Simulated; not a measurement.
# Tl2Pr2Cs2Se6, PBE: a self-consistent calculation at fixed positions

Program: an electronic-structure code (development build), plane waves with its own PAW datasets. The cell is a known structure type with other elements put in, then strained and with its atoms displaced. It was generated, and needn't be a real material.

## Input

Lengths are in Å, energies in eV and positions fractional. Keys for the starting density, mixing and convergence are left out.

```yaml
crystal:
  lattice:
    - [4.397467, 0.046035, -0.010348]
    - [2.115226, -7.989276, -0.015498]
    - [0.02682, -0.01475, -11.340002]
  atoms:
    - { symbol: Tl, position: [0.468723, 0.083137, 0.748083] }
    - { symbol: Tl, position: [0.542009, 0.907297, 0.247315] }
    - { symbol: Pr, position: [0.997241, 0.005711, 0.00503] }
    - { symbol: Pr, position: [0.02645, 0.991352, 0.502439] }
    - { symbol: Cs, position: [0.732241, 0.512934, 0.747098] }
    - { symbol: Cs, position: [0.291776, 0.465971, 0.251034] }
    - { symbol: Se, position: [0.361624, 0.252392, 0.940335] }
    - { symbol: Se, position: [0.637594, 0.764124, 0.445847] }
    - { symbol: Se, position: [0.606847, 0.752158, 0.046956] }
    - { symbol: Se, position: [0.392178, 0.238506, 0.547752] }
    - { symbol: Se, position: [0.087172, 0.885372, 0.754907] }
    - { symbol: Se, position: [0.948989, 0.131509, 0.246467] }
kpoints:
  mp_grid: { grid: [4, 3, 2], shift: [0.5, 0.5, 0.5] }
magnetization:
  spin_polarized: false
scf:
  occupations: { method: fermi_dirac }
  lower_state_search: "off"
hamiltonian:
  pseudopotentials: { kind: paw }
  xc: pbe
basis:
  ecutwfc: 420
```

## Result

- Free energy: -80924.8107 eV per cell, -6743.7342 eV per atom (its zero depends on the PAW datasets)
- Energy extrapolated to zero smearing: -80924.2198 eV per cell
- Valence electrons: 166
- k-points at the start of the run: 12
- Spin: not polarised

Electrons near each atom are the smooth valence density's integral over a sphere (radii in Å: Tl 1.40, Pr 1.40, Cs 1.40, Se 1.40). The spheres may overlap, only waves up to 11 Å⁻¹ are summed, and the values aren't ionic charges.

| Atom | Electrons |
|---|---|
| Tl 1 | 11.48 |
| Tl 2 | 11.44 |
| Pr 3 | 10.39 |
| Pr 4 | 10.41 |
| Cs 5 | 6.69 |
| Cs 6 | 6.68 |
| Se 7 | 15.06 |
| Se 8 | 15.12 |
| Se 9 | 15.04 |
| Se 10 | 15.06 |
| Se 11 | 15.11 |
| Se 12 | 15.07 |

Long-wave Fourier components of the smooth valence density, as its integral over the cell times exp(-iG·r), in electrons:

| h k l | d, Å | Re | Im |
|---|---|---|---|
| 0 0 1 | 11.340 | 0.53 | 0.37 |
| 0 1 0 | 8.011 | 51.6 | -1.36 |
| 0 1 1 | 6.551 | 6.51 | 0.75 |
| 0 1 -1 | 6.535 | -9.49 | -0.96 |
| 0 0 2 | 5.670 | 2.69 | 1.25 |
| 0 1 2 | 4.634 | -6.13 | 1.10 |
| 0 1 -2 | 4.622 | -5.66 | 3.10 |
| 1 0 0 | 4.263 | -17.4 | -3.25 |
| 1 1 0 | 4.218 | -14.2 | -4.63 |
| 0 2 0 | 4.005 | -17.8 | 3.02 |
| 1 0 1 | 3.995 | 17.8 | -2.78 |
| 1 0 -1 | 3.985 | -16.3 | -0.61 |
| 1 1 1 | 3.960 | -13.7 | -2.05 |
| 1 1 -1 | 3.946 | 17.9 | -3.93 |

This state isn't known to be the ground state.
